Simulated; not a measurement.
# CrI2, PBEsol with spin-orbit coupling: a self-consistent calculation at fixed positions

Program: an electronic-structure code (development build), plane waves with its own PAW datasets. The cell is a known structure type with other elements put in, at an estimated volume. It was generated, and needn't be a real material.

## Input

Lengths are in Å, energies in eV and positions fractional. Keys for the starting density, mixing and convergence are left out.

```yaml
crystal:
  lattice:
    - [1.96885375, 3.4101544, 0.0]
    - [-1.96885375, 3.4101544, 0.0]
    - [0.0, 0.0, 6.61256481]
  atoms:
    - { symbol: Cr, position: [0.0, 0.0, 0.0], spin: 3, spin_axis: [0.5, 0.86603, 0.0] }
    - { symbol: I, position: [0.33333, 0.33334, 0.25] }
    - { symbol: I, position: [0.66667, 0.66666, 0.75] }
kpoints:
  mp_grid: { grid: [5, 5, 3], shift: [0.0, 0.0, 0.5] }
magnetization:
  noncollinear: true
  spin_orbit: true
scf:
  occupations: { method: methfessel_paxton, width: 0.0577 }
hamiltonian:
  pseudopotentials: { kind: paw_fr }
  xc: pbesol
basis:
  ecutwfc: 420
```

## Result

- Free energy: -18220.4114 eV per cell, -6073.4705 eV per atom (its zero depends on the PAW datasets)
- Energy extrapolated to zero smearing: -18220.4112 eV per cell
- Valence electrons: 48
- k-points at the start of the run: 38
- Spin: spinor wavefunctions
- Total spin moment of the cell: about (2.0, 3.5, 0.0) μB

Electrons near each atom are the smooth valence density's integral over a sphere (radii in Å: Cr 1.40, I 1.40). The spheres may overlap, only waves up to 11 Å⁻¹ are summed, and the values aren't ionic charges. The spin moments are the program's own, under a smooth weight round each atom that overlaps its neighbours', so an atom can show some of a neighbour's spin and they needn't add up to the total.

| Atom | Electrons | Spin moment (x, y, z), μB |
|---|---|---|
| Cr 1 | 13.02 | 1.67, 2.89, 0.00 |
| I 2 | 15.13 | 0.00, 0.00, 0.00 |
| I 3 | 15.13 | 0.00, 0.00, 0.00 |

Long-wave Fourier components of the smooth valence density, as its integral over the cell times exp(-iG·r), in electrons:

| h k l | d, Å | Re | Im |
|---|---|---|---|
| 0 0 1 | 6.613 | 12.6 | 0.00 |
| 0 1 0 | 3.410 | -1.08 | 0.00 |
| 1 0 0 | 3.410 | -1.08 | 0.00 |
| 1 1 0 | 3.410 | -1.08 | 0.00 |
| 0 0 2 | 3.306 | -11.9 | 0.00 |
| 0 1 1 | 3.031 | -8.24 | 0.00 |
| 0 1 -1 | 3.031 | 27.1 | 0.00 |
| 1 0 1 | 3.031 | -8.24 | 0.00 |
| 1 0 -1 | 3.031 | 27.1 | 0.00 |
| 1 1 1 | 3.031 | 27.1 | 0.00 |
| 1 1 -1 | 3.031 | -8.24 | 0.00 |
| 0 1 2 | 2.374 | 15.8 | 0.00 |
| 0 1 -2 | 2.374 | 15.9 | 0.00 |
| 1 0 2 | 2.374 | 15.8 | 0.00 |

This state isn't known to be the ground state.
